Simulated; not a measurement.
# B12N11, r2SCAN: a self-consistent calculation at fixed positions

Program: an electronic-structure code (development build), plane waves with its own PAW datasets. The cell is a crystal's, with a point defect. It was generated, and needn't be a real material.

## Input

Lengths are in Å, energies in eV and positions fractional. Keys for the starting density, mixing and convergence are left out.

```yaml
crystal:
  lattice:
    - [0.0, 3.60974632, 3.60974632]
    - [3.60974632, 0.0, 3.60974632]
    - [5.41461948, 5.41461948, 0.0]
  atoms:
    - { symbol: B, position: [0.0, 0.0, 0.0] }
    - { symbol: B, position: [0.0, 0.0, 0.333333333] }
    - { symbol: B, position: [0.0, 0.0, 0.666666667] }
    - { symbol: B, position: [0.0, 0.5, 0.0] }
    - { symbol: B, position: [0.0, 0.5, 0.333333333] }
    - { symbol: B, position: [0.990505305, 0.503164898, 0.668776599], spin: 0.25 }
    - { symbol: B, position: [0.5, 0.0, 0.0] }
    - { symbol: B, position: [0.5, 0.0, 0.333333333] }
    - { symbol: B, position: [0.503164898, 0.990505305, 0.668776599], spin: 0.25 }
    - { symbol: B, position: [0.503164898, 0.503164898, 0.993670203], spin: 0.25 }
    - { symbol: B, position: [0.5, 0.5, 0.333333333] }
    - { symbol: B, position: [0.503164898, 0.503164898, 0.668776599], spin: 0.25 }
    - { symbol: "N", position: [0.125, 0.125, 0.083333333] }
    - { symbol: "N", position: [0.125, 0.125, 0.416666667] }
    - { symbol: "N", position: [0.125, 0.125, 0.75] }
    - { symbol: "N", position: [0.125, 0.625, 0.083333333] }
    - { symbol: "N", position: [0.125, 0.625, 0.416666667] }
    - { symbol: "N", position: [0.125, 0.625, 0.75] }
    - { symbol: "N", position: [0.625, 0.125, 0.083333333] }
    - { symbol: "N", position: [0.625, 0.125, 0.416666667] }
    - { symbol: "N", position: [0.625, 0.125, 0.75] }
    - { symbol: "N", position: [0.625, 0.625, 0.083333333] }
    - { symbol: "N", position: [0.625, 0.625, 0.416666667] }
kpoints:
  mp_grid: { grid: [4, 4, 3], shift: [0.0, 0.0, 0.0] }
magnetization:
  spin_polarized: true
scf:
  occupations: { method: fermi_dirac }
hamiltonian:
  pseudopotentials: { kind: paw }
  xc: r2scan
basis:
  ecutwfc: 500
total_charge: 2
```

## Result

- Free energy: -6158.7426 eV per cell, -267.7714 eV per atom (its zero depends on the PAW datasets)
- Energy extrapolated to zero smearing: -6158.6834 eV per cell
- Valence electrons: 89
- k-points at the start of the run: 17
- Spin: collinear, with every site's spin moment under 0.01 μB

Electrons near each atom are the smooth valence density's integral over a sphere (radii in Å: B 1.15, N 1.02). The spheres may overlap, only waves up to 11 Å⁻¹ are summed, and the values aren't ionic charges.

| Atom | Electrons |
|---|---|
| B 1 | 4.20 |
| B 2 | 4.20 |
| B 3 | 4.21 |
| B 4 | 4.21 |
| B 5 | 4.20 |
| B 6 | 3.55 |
| B 7 | 4.21 |
| B 8 | 4.20 |
| B 9 | 3.55 |
| B 10 | 3.56 |
| B 11 | 4.18 |
| B 12 | 3.55 |
| N 13 | 5.45 |
| N 14 | 5.45 |
| N 15 | 5.43 |
| N 16 | 5.44 |
| N 17 | 5.44 |
| N 18 | 5.43 |
| N 19 | 5.44 |
| N 20 | 5.44 |
| N 21 | 5.43 |
| N 22 | 5.44 |
| N 23 | 5.44 |

Long-wave Fourier components of the smooth valence density, as its integral over the cell times exp(-iG·r), in electrons:

| h k l | d, Å | Re | Im |
|---|---|---|---|
| 0 0 1 | 6.252 | 0.09 | -4.52 |
| 1 1 1 | 4.421 | -4.10 | 0.13 |
| 1 0 0 | 4.168 | 3.02 | -2.74 |
| 0 1 0 | 4.168 | 3.02 | -2.74 |
| 0 1 1 | 4.168 | 2.76 | 2.81 |
| 1 0 1 | 4.168 | 2.76 | 2.81 |
| 1 1 0 | 3.610 | 0.00 | 3.65 |
| 1 1 2 | 3.610 | -0.18 | -3.80 |
| 0 0 2 | 3.126 | 3.56 | 0.24 |
| 0 1 2 | 3.033 | -2.34 | 2.31 |
| 0 1 -1 | 3.033 | -2.34 | -2.46 |
| 1 0 2 | 3.033 | -2.34 | 2.31 |
| 1 0 -1 | 3.033 | -2.34 | -2.46 |
| 1 1 3 | 2.553 | 2.94 | 0.00 |

This state isn't known to be the ground state.
